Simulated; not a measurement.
# Na2As4Pt2K4, a composed functional: a self-consistent calculation at fixed positions

Program: an electronic-structure code (development build), plane waves with its own PAW datasets. The cell is a known structure type with other elements put in, at an estimated volume, with no exact symmetry. It was generated, and needn't be a real material.

## Input

Lengths are in Å, energies in eV and positions fractional. Keys for the starting density, mixing and convergence are left out.

```yaml
crystal:
  lattice:
    - [-0.00221576, 0.00618499, 6.91312542]
    - [6.85656814, 0.01843613, -0.00221173]
    - [3.450206, 7.7015756, -3.4506985]
  atoms:
    - { symbol: Na, position: [0.243294, 0.999403, 0.991785] }
    - { symbol: Na, position: [0.756607, 0.979331, 0.022751] }
    - { symbol: As, position: [0.601009, 0.614191, 0.204178] }
    - { symbol: As, position: [0.393838, 0.392083, 0.802391] }
    - { symbol: As, position: [0.909462, 0.841553, 0.786016] }
    - { symbol: As, position: [0.075256, 0.168174, 0.200925] }
    - { symbol: Pt, position: [0.753955, 0.471972, 0.000866] }
    - { symbol: Pt, position: [0.229229, 0.502191, 0.990339] }
    - { symbol: K, position: [0.83853, 0.414319, 0.641262] }
    - { symbol: K, position: [0.18984, 0.585017, 0.356932] }
    - { symbol: K, position: [0.648253, 0.066643, 0.359152] }
    - { symbol: K, position: [0.304632, 0.951244, 0.632782] }
kpoints:
  mp_grid: { grid: [3, 3, 3], shift: [0.5, 0.0, 0.0] }
magnetization:
  spin_polarized: false
scf:
  occupations: { method: fermi_dirac }
  lower_state_search: "off"
hamiltonian:
  pseudopotentials: { kind: paw }
  xc:
    exchange: { pbe: { weight: 1.0, kappa: 0.596, mu: 0.1954 } }
    correlation: lda
basis:
  ecutwfc: 420
```

## Result

- Free energy: -53842.3111 eV per cell, -4486.8593 eV per atom (its zero depends on the PAW datasets)
- Energy extrapolated to zero smearing: -53842.1671 eV per cell
- Valence electrons: 150
- k-points at the start of the run: 14
- Spin: not polarised

Electrons near each atom are the smooth valence density's integral over a sphere (radii in Å: Na 1.40, As 1.40, Pt 1.40, K 1.40). The spheres may overlap, only waves up to 11 Å⁻¹ are summed, and the values aren't ionic charges.

| Atom | Electrons |
|---|---|
| Na 1 | 8.32 |
| Na 2 | 8.32 |
| As 3 | 13.86 |
| As 4 | 13.91 |
| As 5 | 13.88 |
| As 6 | 13.94 |
| Pt 7 | 16.72 |
| Pt 8 | 16.70 |
| K 9 | 7.84 |
| K 10 | 7.83 |
| K 11 | 7.84 |
| K 12 | 7.83 |

Long-wave Fourier components of the smooth valence density, as its integral over the cell times exp(-iG·r), in electrons:

| h k l | d, Å | Re | Im |
|---|---|---|---|
| 0 0 1 | 7.695 | 45.7 | -0.05 |
| 1 0 0 | 6.310 | 4.86 | -0.68 |
| 1 0 -1 | 6.302 | -1.66 | -2.03 |
| 0 1 1 | 6.276 | -22.9 | -3.17 |
| 0 1 0 | 6.251 | -21.0 | -2.29 |
| 1 -1 -1 | 4.870 | -1.98 | 0.24 |
| 1 1 0 | 4.867 | 5.65 | -0.23 |
| 1 0 1 | 4.123 | 6.95 | 2.78 |
| 1 1 1 | 4.123 | -23.3 | -0.43 |
| 1 -1 -2 | 4.120 | -30.0 | -0.68 |
| 0 1 2 | 4.118 | -10.4 | -6.71 |
| 1 0 -2 | 4.116 | -6.94 | 2.95 |
| 1 -1 0 | 4.110 | 21.9 | 1.57 |
| 1 1 -1 | 4.104 | 28.0 | 0.22 |

This state isn't known to be the ground state.
